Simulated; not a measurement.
# As2Te2Zr2, a composed functional: a self-consistent calculation at fixed positions

Program: an electronic-structure code (development build), plane waves with its own PAW datasets. The cell is a known structure type with other elements put in, then strained and with its atoms displaced. It was generated, and needn't be a real material.

## Input

Lengths are in Å, energies in eV and positions fractional. Keys for the starting density, mixing and convergence are left out.

```yaml
crystal:
  lattice:
    - [-0.023889, 4.184339, 0.019375]
    - [4.033867, -0.023889, 0.016425]
    - [1.970813, 2.039911, -8.704349]
  atoms:
    - { symbol: As, position: [0.464006, 0.982748, 0.007729] }
    - { symbol: As, position: [0.013715, 0.508413, 0.996993] }
    - { symbol: Te, position: [0.323906, 0.304664, 0.371835] }
    - { symbol: Te, position: [0.674072, 0.683011, 0.623839] }
    - { symbol: Zr, position: [0.122306, 0.110265, 0.752956] }
    - { symbol: Zr, position: [0.87519, 0.882483, 0.251348] }
kpoints:
  mp_grid: { grid: [5, 5, 2], shift: [0.5, 0.0, 0.0] }
magnetization:
  spin_polarized: false
scf:
  occupations: { method: fermi_dirac }
  lower_state_search: "off"
hamiltonian:
  pseudopotentials: { kind: paw }
  xc: { exchange: r2scan, correlation: pbe }
basis:
  ecutwfc: 500
```

## Result

- Free energy: -32110.6439 eV per cell, -5351.7740 eV per atom (its zero depends on the PAW datasets)
- Energy extrapolated to zero smearing: -32110.5844 eV per cell
- Valence electrons: 86
- k-points at the start of the run: 26
- Spin: not polarised

Electrons near each atom are the smooth valence density's integral over a sphere (radii in Å: As 1.40, Te 1.40, Zr 1.40). The spheres may overlap, only waves up to 11 Å⁻¹ are summed, and the values aren't ionic charges.

| Atom | Electrons |
|---|---|
| As 1 | 14.01 |
| As 2 | 14.04 |
| Te 3 | 14.19 |
| Te 4 | 14.17 |
| Zr 5 | 9.73 |
| Zr 6 | 9.76 |

Long-wave Fourier components of the smooth valence density, as its integral over the cell times exp(-iG·r), in electrons:

| h k l | d, Å | Re | Im |
|---|---|---|---|
| 0 0 1 | 8.722 | 7.60 | -0.71 |
| 0 0 2 | 4.361 | 7.71 | -0.29 |
| 1 0 0 | 4.077 | 0.69 | -3.67 |
| 1 0 1 | 4.060 | 3.67 | -3.11 |
| 0 1 0 | 3.937 | 2.79 | 1.81 |
| 0 1 1 | 3.923 | 0.77 | 0.70 |
| 1 0 -1 | 3.411 | 11.0 | -4.42 |
| 1 0 2 | 3.381 | 9.36 | -1.11 |
| 0 1 -1 | 3.327 | 10.3 | 2.63 |
| 0 1 2 | 3.302 | 9.31 | 1.57 |
| 1 -1 0 | 2.921 | 9.79 | -1.65 |
| 0 0 3 | 2.907 | 32.4 | -0.31 |
| 1 1 1 | 2.887 | 9.95 | -0.38 |
| 1 -1 -1 | 2.770 | -30.6 | -0.61 |

This state isn't known to be the ground state.
